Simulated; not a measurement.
# NiF11PdZr2, a composed functional: a self-consistent calculation at fixed positions

Program: an electronic-structure code (development build), plane waves with its own PAW datasets. The cell is a known structure type with other elements put in, then strained and with its atoms displaced. It was generated, and needn't be a real material.

## Input

Lengths are in Å, energies in eV and positions fractional. Keys for the starting density, mixing and convergence are left out.

```yaml
crystal:
  lattice:
    - [4.563468, 3.375496, -0.011146]
    - [4.676151, -3.526218, 0.031606]
    - [3.330935, -0.011612, -7.071736]
  atoms:
    - { symbol: Ni, position: [0.002251, 0.993832, 0.99801] }
    - { symbol: F, position: [0.243002, 0.798397, 0.69843] }
    - { symbol: F, position: [0.198692, 0.776765, 0.30883] }
    - { symbol: F, position: [0.75285, 0.195571, 0.315349] }
    - { symbol: F, position: [0.804726, 0.229242, 0.686406] }
    - { symbol: Pd, position: [0.996243, 0.005493, 0.494352] }
    - { symbol: F, position: [0.269582, 0.28058, 0.896518] }
    - { symbol: F, position: [0.727852, 0.717725, 0.103236] }
    - { symbol: F, position: [0.33955, 0.652691, 0.011338] }
    - { symbol: F, position: [0.649631, 0.340668, 0.000261] }
    - { symbol: Zr, position: [0.509495, 0.499421, 0.772201] }
    - { symbol: Zr, position: [0.488337, 0.488587, 0.245757] }
    - { symbol: F, position: [0.257057, 0.256435, 0.340486] }
    - { symbol: F, position: [0.7634, 0.73899, 0.653729] }
    - { symbol: F, position: [0.508541, 0.49861, 0.500055] }
kpoints:
  mp_grid: { grid: [4, 4, 3], shift: [0.5, 0.5, 0.5] }
magnetization:
  spin_polarized: false
scf:
  occupations: { method: gaussian, width: 0.0774 }
  lower_state_search: "off"
hamiltonian:
  pseudopotentials: { kind: paw }
  xc: { exchange: { slater: 0.78, rpw86: 0.22 }, correlation: lyp }
basis:
  ecutwfc: 420
```

## Result

- Free energy: -29479.7635 eV per cell, -1965.3176 eV per atom (its zero depends on the PAW datasets)
- Energy extrapolated to zero smearing: -29479.7165 eV per cell
- Valence electrons: 137
- k-points at the start of the run: 24
- Spin: not polarised

Electrons near each atom are the smooth valence density's integral over a sphere (radii in Å: Ni 1.38, F 0.96, Pd 1.40, Zr 1.40). The spheres may overlap, only waves up to 11 Å⁻¹ are summed, and the values aren't ionic charges.

| Atom | Electrons |
|---|---|
| Ni 1 | 16.72 |
| F 2 | 6.68 |
| F 3 | 6.68 |
| F 4 | 6.71 |
| F 5 | 6.68 |
| Pd 6 | 17.03 |
| F 7 | 6.69 |
| F 8 | 6.68 |
| F 9 | 6.73 |
| F 10 | 6.74 |
| Zr 11 | 10.54 |
| Zr 12 | 10.61 |
| F 13 | 6.72 |
| F 14 | 6.68 |
| F 15 | 6.73 |

Long-wave Fourier components of the smooth valence density, as its integral over the cell times exp(-iG·r), in electrons:

| h k l | d, Å | Re | Im |
|---|---|---|---|
| 0 0 1 | 7.079 | 2.24 | -0.93 |
| 0 1 0 | 5.415 | 2.55 | -0.70 |
| 1 0 0 | 5.233 | 3.02 | 0.06 |
| 0 1 1 | 4.986 | -7.95 | 0.98 |
| 1 0 1 | 4.901 | -8.15 | -0.94 |
| 1 1 1 | 4.542 | 2.19 | 0.35 |
| 1 1 0 | 4.182 | 62.9 | 1.78 |
| 0 1 -1 | 3.838 | -1.35 | 1.80 |
| 1 0 -1 | 3.745 | -0.05 | -2.79 |
| 1 1 2 | 3.542 | 8.79 | 2.33 |
| 0 0 2 | 3.539 | 12.9 | 2.24 |
| 1 -1 0 | 3.449 | 43.5 | -1.76 |
| 0 1 2 | 3.405 | 44.6 | 0.86 |
| 1 0 2 | 3.397 | 44.5 | 1.07 |

This state isn't known to be the ground state.
